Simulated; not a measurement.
# Mg4Sb4Ba2, PBE: a self-consistent calculation at fixed positions

Program: an electronic-structure code (development build), plane waves with its own PAW datasets. The cell is a crystal's, with a point defect. It was generated, and needn't be a real material.

## Input

Lengths are in Å, energies in eV and positions fractional. Keys for the starting density, mixing and convergence are left out.

```yaml
crystal:
  lattice:
    - [7.211811, 4.22767, 0.066136]
    - [-2.352118, 4.137917, -0.028594]
    - [2.510278, 4.173163, 8.180338]
  atoms:
    - { symbol: Mg, position: [0.364319, 0.720994, 0.61536] }
    - { symbol: Sb, position: [0.82765, 0.227424, 0.619602] }
    - { symbol: Mg, position: [0.109345, 0.838663, 0.361962] }
    - { symbol: Mg, position: [0.678641, 0.363282, 0.331772] }
    - { symbol: Sb, position: [0.01243, 0.429588, 0.254342] }
    - { symbol: Sb, position: [0.545953, 0.919552, 0.267331] }
    - { symbol: Sb, position: [0.407636, 0.126974, 0.749005] }
    - { symbol: Mg, position: [0.980008, 0.60061, 0.749139] }
    - { symbol: Ba, position: [0.981086, 0.010793, 0.006258] }
    - { symbol: Ba, position: [0.474448, 0.478009, 0.996226] }
kpoints:
  mp_grid: { grid: [3, 4, 3], shift: [0.5, 0.5, 0.0] }
magnetization:
  spin_polarized: false
scf:
  occupations: { method: fermi_dirac, width: 0.0493 }
  lower_state_search: "off"
hamiltonian:
  pseudopotentials: { kind: paw }
  xc: pbe
basis:
  ecutwfc: 420
```

## Result

- Free energy: -45535.4727 eV per cell, -4553.5473 eV per atom (its zero depends on the PAW datasets)
- Energy extrapolated to zero smearing: -45535.4558 eV per cell
- Valence electrons: 120
- k-points at the start of the run: 18
- Spin: not polarised

Electrons near each atom are the smooth valence density's integral over a sphere (radii in Å: Mg 1.40, Sb 1.40, Ba 1.40). The spheres may overlap, only waves up to 11 Å⁻¹ are summed, and the values aren't ionic charges.

| Atom | Electrons |
|---|---|
| Mg 1 | 8.94 |
| Sb 2 | 13.02 |
| Mg 3 | 8.79 |
| Mg 4 | 9.01 |
| Sb 5 | 13.32 |
| Sb 6 | 13.23 |
| Sb 7 | 13.21 |
| Mg 8 | 8.90 |
| Ba 9 | 7.44 |
| Ba 10 | 7.36 |

Long-wave Fourier components of the smooth valence density, as its integral over the cell times exp(-iG·r), in electrons:

| h k l | d, Å | Re | Im |
|---|---|---|---|
| 0 0 1 | 8.160 | -12.9 | -4.09 |
| 1 0 1 | 7.488 | 6.83 | -9.42 |
| 1 0 0 | 7.391 | 1.80 | 3.66 |
| 1 0 2 | 4.593 | 3.75 | 0.30 |
| 0 1 0 | 4.584 | 0.33 | -6.63 |
| 0 1 1 | 4.554 | 5.37 | 2.13 |
| 1 0 -1 | 4.527 | -8.74 | 0.34 |
| 2 0 1 | 4.179 | -27.3 | -11.0 |
| 1 1 1 | 4.160 | -16.6 | 9.86 |
| 1 -1 0 | 4.112 | -32.9 | -4.32 |
| 0 0 2 | 4.080 | -34.1 | -1.71 |
| 2 0 2 | 3.744 | 10.5 | 10.6 |
| 1 1 0 | 3.710 | 3.24 | -5.27 |
| 1 1 2 | 3.702 | 34.8 | -4.00 |

This state isn't known to be the ground state.
